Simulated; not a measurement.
# Be3PrCl, PBE: a self-consistent calculation at fixed positions

Program: an electronic-structure code (development build), plane waves with its own PAW datasets. The cell is a known structure type with other elements put in, then strained and with its atoms displaced. It was generated, and needn't be a real material.

## Input

Lengths are in Å, energies in eV and positions fractional. Keys for the starting density, mixing and convergence are left out.

```yaml
crystal:
  lattice:
    - [4.167749, 0.000678, -0.000947]
    - [0.000678, 4.157105, -0.005721]
    - [-0.000947, -0.005721, 4.153229]
  atoms:
    - { symbol: Be, position: [0.561507, 0.605053, 0.019901] }
    - { symbol: Be, position: [0.994729, 0.495208, 0.540328] }
    - { symbol: Be, position: [0.502183, 0.058169, 0.443954] }
    - { symbol: Pr, position: [0.048898, 0.008448, 0.013645] }
    - { symbol: Cl, position: [0.481214, 0.500798, 0.5438] }
kpoints:
  mp_grid: { grid: [4, 4, 4], shift: [0.5, 0.0, 0.5] }
magnetization:
  spin_polarized: true
scf:
  occupations: { method: fermi_dirac }
hamiltonian:
  pseudopotentials: { kind: paw }
  xc: pbe
basis:
  ecutwfc: 420
```

## Result

- Free energy: -8287.3440 eV per cell, -1657.4688 eV per atom (its zero depends on the PAW datasets)
- Energy extrapolated to zero smearing: -8287.2429 eV per cell
- Valence electrons: 26
- k-points at the start of the run: 32
- Spin: collinear
- Total spin moment of the cell: about 2.3 μB

Electrons near each atom are the smooth valence density's integral over a sphere (radii in Å: Be 1.31, Pr 1.40, Cl 1.28). The spheres may overlap, only waves up to 11 Å⁻¹ are summed, and the values aren't ionic charges. The spin moments are the program's own, from other spheres that don't overlap.

| Atom | Electrons | Spin moment, μB |
|---|---|---|
| Be 1 | 2.09 | 0.01 |
| Be 2 | 2.11 | 0.02 |
| Be 3 | 2.28 | 0.02 |
| Pr 4 | 10.61 | 1.90 |
| Cl 5 | 6.59 | 0.02 |

Long-wave Fourier components of the smooth valence density, as its integral over the cell times exp(-iG·r), in electrons:

| h k l | d, Å | Re | Im |
|---|---|---|---|
| 1 0 0 | 4.168 | 2.15 | -2.51 |
| 0 1 0 | 4.157 | 2.60 | -0.15 |
| 0 0 1 | 4.153 | 2.65 | 0.28 |
| 1 1 0 | 2.944 | 7.49 | -1.89 |
| 1 -1 0 | 2.943 | 7.94 | -1.01 |
| 1 0 -1 | 2.943 | 7.78 | -0.16 |
| 0 1 -1 | 2.942 | 8.20 | 1.99 |
| 1 0 1 | 2.941 | 7.76 | -1.94 |
| 0 1 1 | 2.934 | 8.11 | -1.36 |
| 1 1 -1 | 2.404 | 1.92 | -2.33 |
| 1 -1 1 | 2.403 | 1.79 | -0.71 |
| 1 -1 -1 | 2.399 | 2.13 | -1.46 |
| 1 1 1 | 2.399 | 1.49 | -1.52 |
| 2 0 0 | 2.084 | 4.02 | -1.19 |

This state isn't known to be the ground state. An open f shell has many self-consistent states, and a run often ends in a higher one.
